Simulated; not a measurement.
# Bi2Ag2K4, a composed functional: a self-consistent calculation at fixed positions

Program: an electronic-structure code (development build), plane waves with its own PAW datasets. The cell is a slab in vacuum. It was generated, and needn't be a real material.

## Input

Lengths are in Å, energies in eV and positions fractional. Keys for the starting density, mixing and convergence are left out.

```yaml
crystal:
  lattice:
    - [6.79546, 0.0, 0.0]
    - [-0.011859, 6.380935, 0.0]
    - [0.0, 0.0, 22.37720921]
  atoms:
    - { symbol: Bi, position: [0.783214, 0.761708, 0.37985076] }
    - { symbol: Bi, position: [0.375153, 0.25896, 0.54522869] }
    - { symbol: Ag, position: [0.579627, 0.985221, 0.45484532] }
    - { symbol: Ag, position: [0.578792, 0.49002, 0.46365057] }
    - { symbol: K, position: [0.111917, 0.760609, 0.51577418] }
    - { symbol: K, position: [0.058084, 0.242191, 0.41013056] }
    - { symbol: K, position: [0.873964, 0.270262, 0.60223373] }
    - { symbol: K, position: [0.534425, 0.76591, 0.62014924] }
kpoints:
  mp_grid: { grid: [3, 3, 1], shift: [0.0, 0.0, 0.0] }
magnetization:
  spin_polarized: false
scf:
  occupations: { method: fermi_dirac, width: 0.0574 }
  lower_state_search: "off"
hamiltonian:
  pseudopotentials: { kind: paw }
  xc: { exchange: rpw86, correlation: pbe }
efield:
  axis: 3
  dipole_correction: true
  amplitude: 0.229
basis:
  ecutwfc: 420
```

## Result

- Free energy: -46460.9000 eV per cell, -5807.6125 eV per atom (its zero depends on the PAW datasets)
- Energy extrapolated to zero smearing: -46460.8761 eV per cell
- Valence electrons: 104
- k-points at the start of the run: 5
- Spin: not polarised

Electrons near each atom are the smooth valence density's integral over a sphere (radii in Å: Bi 1.40, Ag 1.40, K 1.40). The spheres may overlap, only waves up to 11 Å⁻¹ are summed, and the values aren't ionic charges.

| Atom | Electrons |
|---|---|
| Bi 1 | 12.86 |
| Bi 2 | 12.90 |
| Ag 3 | 18.03 |
| Ag 4 | 17.99 |
| K 5 | 7.83 |
| K 6 | 7.81 |
| K 7 | 7.82 |
| K 8 | 7.81 |

Long-wave Fourier components of the smooth valence density, as its integral over the cell times exp(-iG·r), in electrons:

| h k l | d, Å | Re | Im |
|---|---|---|---|
| 0 0 1 | 22.377 | -91.3 | -8.23 |
| 0 0 2 | 11.189 | 59.9 | 14.1 |
| 0 0 3 | 7.459 | -24.5 | -16.6 |
| 1 0 0 | 6.795 | -26.5 | 19.5 |
| 1 0 1 | 6.502 | 36.0 | -16.5 |
| 1 0 -1 | 6.502 | 15.4 | -12.9 |
| 0 1 0 | 6.381 | 0.83 | 0.42 |
| 0 1 1 | 6.136 | 7.02 | 0.00 |
| 0 1 -1 | 6.136 | -7.60 | 3.92 |
| 1 0 2 | 5.808 | -40.7 | 3.37 |
| 1 0 -2 | 5.808 | -6.65 | 2.96 |
| 0 0 4 | 5.594 | -0.90 | 16.6 |
| 0 1 2 | 5.543 | -12.2 | -3.56 |
| 0 1 -2 | 5.543 | 10.1 | -10.1 |

This state isn't known to be the ground state.
